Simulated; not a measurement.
# Ti6Ge3Nd2, a composed functional: a self-consistent calculation at fixed positions

Program: an electronic-structure code (development build), plane waves with its own PAW datasets. The cell is a known structure type with other elements put in, at an estimated volume. It was generated, and needn't be a real material.

## Input

Lengths are in Å, energies in eV and positions fractional. Keys for the starting density, mixing and convergence are left out.

```yaml
crystal:
  lattice:
    - [7.55617798, 0.0, 0.0]
    - [-3.77808948, 6.54384605, 0.0]
    - [0.0, 0.0, 4.06744439]
  atoms:
    - { symbol: Ti, position: [0.188, 0.0, 0.0] }
    - { symbol: Ti, position: [0.812, 0.812, 0.0] }
    - { symbol: Ti, position: [0.0, 0.188, 0.0] }
    - { symbol: Ge, position: [0.3775, 0.0, 0.5] }
    - { symbol: Ge, position: [0.6225, 0.6225, 0.5] }
    - { symbol: Ge, position: [0.0, 0.3775, 0.5] }
    - { symbol: Nd, position: [0.3333, 0.6667, 0.0] }
    - { symbol: Nd, position: [0.6667, 0.3333, 0.0] }
    - { symbol: Ti, position: [0.7089, 0.0, 0.5] }
    - { symbol: Ti, position: [0.2911, 0.2911, 0.5] }
    - { symbol: Ti, position: [0.0, 0.7089, 0.5] }
kpoints:
  mp_grid: { grid: [3, 3, 5], shift: [0.0, 0.0, 0.0] }
magnetization:
  spin_polarized: false
scf:
  occupations: { method: fermi_dirac }
  lower_state_search: "off"
hamiltonian:
  pseudopotentials: { kind: paw }
  xc: { exchange: { rpw86: 0.14, b88: 0.86 }, correlation: pbe }
basis:
  ecutwfc: 420
```

## Result

- Free energy: -42691.2612 eV per cell, -3881.0237 eV per atom (its zero depends on the PAW datasets)
- Energy extrapolated to zero smearing: -42690.5587 eV per cell
- Valence electrons: 142
- k-points at the start of the run: 12
- Spin: not polarised

Electrons near each atom are the smooth valence density's integral over a sphere (radii in Å: Ti 1.40, Ge 1.40, Nd 1.40). The spheres may overlap, only waves up to 11 Å⁻¹ are summed, and the values aren't ionic charges.

| Atom | Electrons |
|---|---|
| Ti 1 | 11.36 |
| Ti 2 | 11.36 |
| Ti 3 | 11.36 |
| Ge 4 | 13.41 |
| Ge 5 | 13.41 |
| Ge 6 | 13.41 |
| Nd 7 | 11.67 |
| Nd 8 | 11.67 |
| Ti 9 | 11.08 |
| Ti 10 | 11.08 |
| Ti 11 | 11.08 |

Long-wave Fourier components of the smooth valence density, as its integral over the cell times exp(-iG·r), in electrons:

| h k l | d, Å | Re | Im |
|---|---|---|---|
| 1 0 0 | 6.544 | 6.74 | 0.00 |
| 0 1 0 | 6.544 | 6.74 | 0.00 |
| 1 -1 0 | 6.544 | 6.73 | 0.00 |
| 0 0 1 | 4.067 | -15.7 | 0.00 |
| 1 1 0 | 3.778 | -10.0 | -15.2 |
| 2 -1 0 | 3.778 | -10.0 | 15.2 |
| 1 -2 0 | 3.778 | -10.0 | -15.2 |
| 1 0 1 | 3.454 | 7.33 | 0.00 |
| 1 0 -1 | 3.454 | 7.33 | 0.00 |
| 0 1 1 | 3.454 | 7.33 | 0.00 |
| 0 1 -1 | 3.454 | 7.33 | 0.00 |
| 1 -1 1 | 3.454 | 7.32 | 0.00 |
| 1 -1 -1 | 3.454 | 7.32 | 0.00 |
| 2 0 0 | 3.272 | -5.45 | 0.00 |

This state isn't known to be the ground state.
